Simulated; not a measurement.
# Mn3ZnN, PBE: a self-consistent calculation at fixed positions

Program: an electronic-structure code (development build), plane waves with its own PAW datasets. The cell is strained, with displaced atoms. It was generated, and needn't be a real material.

## Input

Lengths are in Å, energies in eV and positions fractional. Keys for the starting density, mixing and convergence are left out.

```yaml
crystal:
  lattice:
    - [3.951752, 2.3e-05, -0.001354]
    - [2.3e-05, 3.951621, 0.000864]
    - [-0.001354, 0.000864, 3.952228]
  atoms:
    - { symbol: Mn, position: [0.018109, 0.485679, 0.517948] }
    - { symbol: Mn, position: [0.512715, 0.007768, 0.540592] }
    - { symbol: Mn, position: [0.517743, 0.552781, 0.040127] }
    - { symbol: Zn, position: [0.001264, 0.009355, 0.028563] }
    - { symbol: "N", position: [0.485056, 0.484427, 0.587779] }
kpoints:
  mp_grid: { grid: [5, 5, 5], shift: [0.0, 0.0, 0.0] }
magnetization:
  spin_polarized: false
scf:
  occupations: { method: fermi_dirac }
  lower_state_search: "off"
hamiltonian:
  pseudopotentials: { kind: paw }
  xc: pbe
basis:
  ecutwfc: 420
```

## Result

- Free energy: -15399.1320 eV per cell, -3079.8264 eV per atom (its zero depends on the PAW datasets)
- Energy extrapolated to zero smearing: -15398.9831 eV per cell
- Valence electrons: 62
- k-points at the start of the run: 63
- Spin: not polarised

Electrons near each atom are the smooth valence density's integral over a sphere (radii in Å: Mn 1.40, Zn 1.40, N 1.02). The spheres may overlap, only waves up to 11 Å⁻¹ are summed, and the values aren't ionic charges.

| Atom | Electrons |
|---|---|
| Mn 1 | 14.81 |
| Mn 2 | 14.81 |
| Mn 3 | 14.91 |
| Zn 4 | 11.30 |
| N 5 | 5.13 |

Long-wave Fourier components of the smooth valence density, as its integral over the cell times exp(-iG·r), in electrons:

| h k l | d, Å | Re | Im |
|---|---|---|---|
| 0 0 1 | 3.952 | -5.73 | 1.70 |
| 1 0 0 | 3.952 | -6.18 | 0.48 |
| 0 1 0 | 3.952 | -5.54 | 1.30 |
| 1 0 -1 | 2.795 | 0.44 | 3.67 |
| 0 1 1 | 2.795 | 2.82 | 4.97 |
| 1 1 0 | 2.794 | 0.31 | -2.67 |
| 1 -1 0 | 2.794 | 1.22 | 4.92 |
| 0 1 -1 | 2.794 | 0.58 | 3.68 |
| 1 0 1 | 2.793 | 1.14 | -0.39 |
| 1 -1 -1 | 2.283 | 28.9 | 5.22 |
| 1 1 -1 | 2.282 | 30.3 | -0.76 |
| 1 1 1 | 2.281 | 27.2 | -10.6 |
| 1 -1 1 | 2.281 | 29.4 | -4.83 |
| 0 0 2 | 1.976 | 26.9 | -12.8 |

This state isn't known to be the ground state.
